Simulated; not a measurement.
# Al3Y3Ge2Ni, PBE: a self-consistent calculation at fixed positions

Program: an electronic-structure code (development build), plane waves with its own PAW datasets. The cell matches entry 9017346 of the Crystallography Open Database, at 1.033 times its volume per atom.

## Input

Lengths are in Å, energies in eV and positions fractional. Keys for the starting density, mixing and convergence are left out.

```yaml
crystal:
  lattice:
    - [7.024225, 0.0, 0.0]
    - [0.0, 7.024225, 0.0]
    - [0.0, 0.0, 4.20204]
  atoms:
    - { symbol: Al, position: [0.2268, 0.0, 0.5] }
    - { symbol: Al, position: [0.7732, 0.7732, 0.5] }
    - { symbol: Al, position: [0.0, 0.2268, 0.5] }
    - { symbol: "Y", position: [0.5963, 0.0, 0.0] }
    - { symbol: "Y", position: [0.4037, 0.4037, 0.0] }
    - { symbol: "Y", position: [0.0, 0.5963, 0.0] }
    - { symbol: Ge, position: [0.33333, 0.66667, 0.5] }
    - { symbol: Ge, position: [0.66667, 0.33333, 0.5] }
    - { symbol: Ni, position: [0.0, 0.0, 0.0] }
kpoints:
  mp_grid: { grid: [3, 3, 4], shift: [0.0, 0.0, 0.5] }
magnetization:
  spin_polarized: false
scf:
  occupations: { method: methfessel_paxton, width: 0.0665 }
  lower_state_search: "off"
hamiltonian:
  pseudopotentials: { kind: paw }
  xc: pbe
basis:
  ecutwfc: 420
```

## Result

- Free energy: -27588.7691 eV per cell, -3065.4188 eV per atom (its zero depends on the PAW datasets)
- Energy extrapolated to zero smearing: -27588.7695 eV per cell
- Valence electrons: 88
- k-points at the start of the run: 8
- Spin: not polarised

Electrons near each atom are the smooth valence density's integral over a sphere (radii in Å: Al 1.40, Y 1.40, Ge 1.40, Ni 1.38). The spheres may overlap, only waves up to 11 Å⁻¹ are summed, and the values aren't ionic charges.

| Atom | Electrons |
|---|---|
| Al 1 | 2.20 |
| Al 2 | 1.99 |
| Al 3 | 2.20 |
| Y 4 | 8.89 |
| Y 5 | 8.95 |
| Y 6 | 8.89 |
| Ge 7 | 12.97 |
| Ge 8 | 12.97 |
| Ni 9 | 17.47 |

Long-wave Fourier components of the smooth valence density, as the integral over the cell of the density times exp(-iG·r), in electrons:

| h k l | d, Å | Re | Im |
|---|---|---|---|
| 0 1 0 | 7.024 | 1.02 | 0.04 |
| 1 0 0 | 7.024 | 1.02 | 0.04 |
| 1 1 0 | 4.967 | 28.8 | 13.8 |
| 1 -1 0 | 4.967 | 1.24 | 0.00 |
| 0 0 1 | 4.202 | 10.2 | 0.00 |
| 0 1 1 | 3.606 | 20.1 | 0.08 |
| 0 1 -1 | 3.606 | 20.1 | 0.08 |
| 1 0 1 | 3.606 | 20.1 | 0.08 |
| 1 0 -1 | 3.606 | 20.1 | 0.08 |
| 0 2 0 | 3.512 | 13.7 | -0.02 |
| 2 0 0 | 3.512 | 13.7 | -0.02 |
| 1 1 1 | 3.208 | -12.8 | 12.8 |
| 1 1 -1 | 3.208 | -12.8 | 12.8 |
| 1 -1 1 | 3.208 | 19.7 | 0.00 |

This state isn't known to be the ground state. Spin polarisation was switched off, and a magnetic state may lie much lower.
